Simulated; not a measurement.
# Hg6Th2, a composed functional: a self-consistent calculation at fixed positions

Program: an electronic-structure code (development build), plane waves with its own PAW datasets. The cell matches entry 1522657 of the Crystallography Open Database, at 1.034 times its volume per atom.

## Input

Lengths are in Å, energies in eV and positions fractional. Keys for the starting density, mixing and convergence are left out.

```yaml
crystal:
  lattice:
    - [6.79247, 0.0, 0.0]
    - [-3.396235, 5.882455, 0.0]
    - [0.0, 0.0, 4.957815]
  atoms:
    - { symbol: Hg, position: [0.833, 0.666, 0.25] }
    - { symbol: Hg, position: [0.167, 0.833, 0.75] }
    - { symbol: Hg, position: [0.334, 0.167, 0.25] }
    - { symbol: Hg, position: [0.167, 0.334, 0.75] }
    - { symbol: Hg, position: [0.833, 0.167, 0.25] }
    - { symbol: Hg, position: [0.666, 0.833, 0.75] }
    - { symbol: Th, position: [0.3333, 0.6667, 0.25] }
    - { symbol: Th, position: [0.6666, 0.3333, 0.75] }
kpoints:
  mp_grid: { grid: [3, 3, 4], shift: [0.0, 0.0, 0.5] }
magnetization:
  spin_polarized: false
scf:
  occupations: { method: fermi_dirac, width: 0.0125 }
  lower_state_search: "off"
hamiltonian:
  pseudopotentials: { kind: paw }
  xc: { exchange: { rpw86: 0.56, b88: 0.44 }, correlation: pbe }
basis:
  ecutwfc: 420
```

## Result

- Free energy: -109886.3142 eV per cell, -13735.7893 eV per atom (its zero depends on the PAW datasets)
- Energy extrapolated to zero smearing: -109886.3084 eV per cell
- Valence electrons: 144
- k-points at the start of the run: 8
- Spin: not polarised

Electrons near each atom are the smooth valence density's integral over a sphere (radii in Å: Hg 1.40, Th 1.40). The spheres may overlap, only waves up to 11 Å⁻¹ are summed, and the values aren't ionic charges.

| Atom | Electrons |
|---|---|
| Hg 1 | 18.66 |
| Hg 2 | 18.66 |
| Hg 3 | 18.66 |
| Hg 4 | 18.66 |
| Hg 5 | 18.66 |
| Hg 6 | 18.66 |
| Th 7 | 8.50 |
| Th 8 | 8.50 |

Long-wave Fourier components of the smooth valence density, as its integral over the cell times exp(-iG·r), in electrons:

| h k l | d, Å | Re | Im |
|---|---|---|---|
| 0 1 0 | 5.883 | 8.61 | 0.00 |
| 1 0 0 | 5.883 | 8.60 | 0.00 |
| 1 -1 0 | 5.883 | 8.60 | 0.00 |
| 0 1 1 | 3.791 | -15.9 | 0.00 |
| 0 1 -1 | 3.791 | 15.9 | 0.00 |
| 1 0 1 | 3.791 | 15.9 | 0.00 |
| 1 0 -1 | 3.791 | -15.9 | 0.00 |
| 1 -1 1 | 3.791 | -15.9 | 0.00 |
| 1 -1 -1 | 3.791 | 15.9 | 0.00 |
| 1 1 0 | 3.396 | -18.1 | 0.00 |
| 1 -2 0 | 3.396 | -18.1 | 0.00 |
| 2 -1 0 | 3.396 | -18.1 | 0.01 |
| 0 2 0 | 2.941 | -40.3 | 0.00 |
| 2 0 0 | 2.941 | -40.3 | 0.00 |

This state isn't known to be the ground state.
